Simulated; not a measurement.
# CsHgCl3, r2SCAN: a self-consistent calculation at fixed positions

Program: an electronic-structure code (development build), plane waves with its own PAW datasets. The cell is a known structure type with other elements put in, at an estimated volume, with no exact symmetry. It was generated, and needn't be a real material.

## Input

Lengths are in Å, energies in eV and positions fractional. Keys for the starting density, mixing and convergence are left out.

```yaml
crystal:
  lattice:
    - [5.31234006, 0.06695805, 0.01289394]
    - [0.06695805, 5.35192046, 0.00574688]
    - [0.01289394, 0.00574688, 5.2478348]
  atoms:
    - { symbol: Cs, position: [0.01554, 0.96656, 0.945271] }
    - { symbol: Hg, position: [0.508615, 0.518319, 0.521823] }
    - { symbol: Cl, position: [0.009624, 0.492238, 0.5051] }
    - { symbol: Cl, position: [0.508521, 0.983678, 0.476183] }
    - { symbol: Cl, position: [0.511873, 0.527832, 0.983931] }
kpoints:
  mp_grid: { grid: [4, 4, 4], shift: [0.0, 0.5, 0.0] }
magnetization:
  spin_polarized: false
scf:
  occupations: { method: fermi_dirac }
  lower_state_search: "off"
hamiltonian:
  pseudopotentials: { kind: paw }
  xc: r2scan
basis:
  ecutwfc: 500
```

## Result

- Free energy: -22771.1912 eV per cell, -4554.2382 eV per atom (its zero depends on the PAW datasets)
- Energy extrapolated to zero smearing: -22771.1887 eV per cell
- Valence electrons: 50
- k-points at the start of the run: 32
- Spin: not polarised

Electrons near each atom are the smooth valence density's integral over a sphere (radii in Å: Cs 1.40, Hg 1.40, Cl 1.28). The spheres may overlap, only waves up to 11 Å⁻¹ are summed, and the values aren't ionic charges.

| Atom | Electrons |
|---|---|
| Cs 1 | 6.68 |
| Hg 2 | 18.47 |
| Cl 3 | 6.22 |
| Cl 4 | 6.23 |
| Cl 5 | 6.25 |

Long-wave Fourier components of the smooth valence density, as its integral over the cell times exp(-iG·r), in electrons:

| h k l | d, Å | Re | Im |
|---|---|---|---|
| 0 1 0 | 5.351 | -16.4 | 4.51 |
| 1 0 0 | 5.311 | -16.4 | 0.70 |
| 0 0 1 | 5.248 | -16.5 | 4.22 |
| 1 1 0 | 3.818 | 14.0 | -3.29 |
| 0 1 1 | 3.751 | 13.2 | -2.10 |
| 0 1 -1 | 3.743 | 14.3 | 1.58 |
| 1 0 1 | 3.742 | 13.8 | -0.98 |
| 1 0 -1 | 3.724 | 13.6 | -0.60 |
| 1 -1 0 | 3.723 | 13.9 | 1.25 |
| 1 1 1 | 3.095 | 1.58 | 5.29 |
| 1 1 -1 | 3.080 | 1.05 | -1.86 |
| 1 -1 1 | 3.039 | 1.13 | 1.26 |
| 1 -1 -1 | 3.034 | 0.63 | -5.70 |
| 0 2 0 | 2.675 | 21.6 | -1.76 |

This state isn't known to be the ground state.
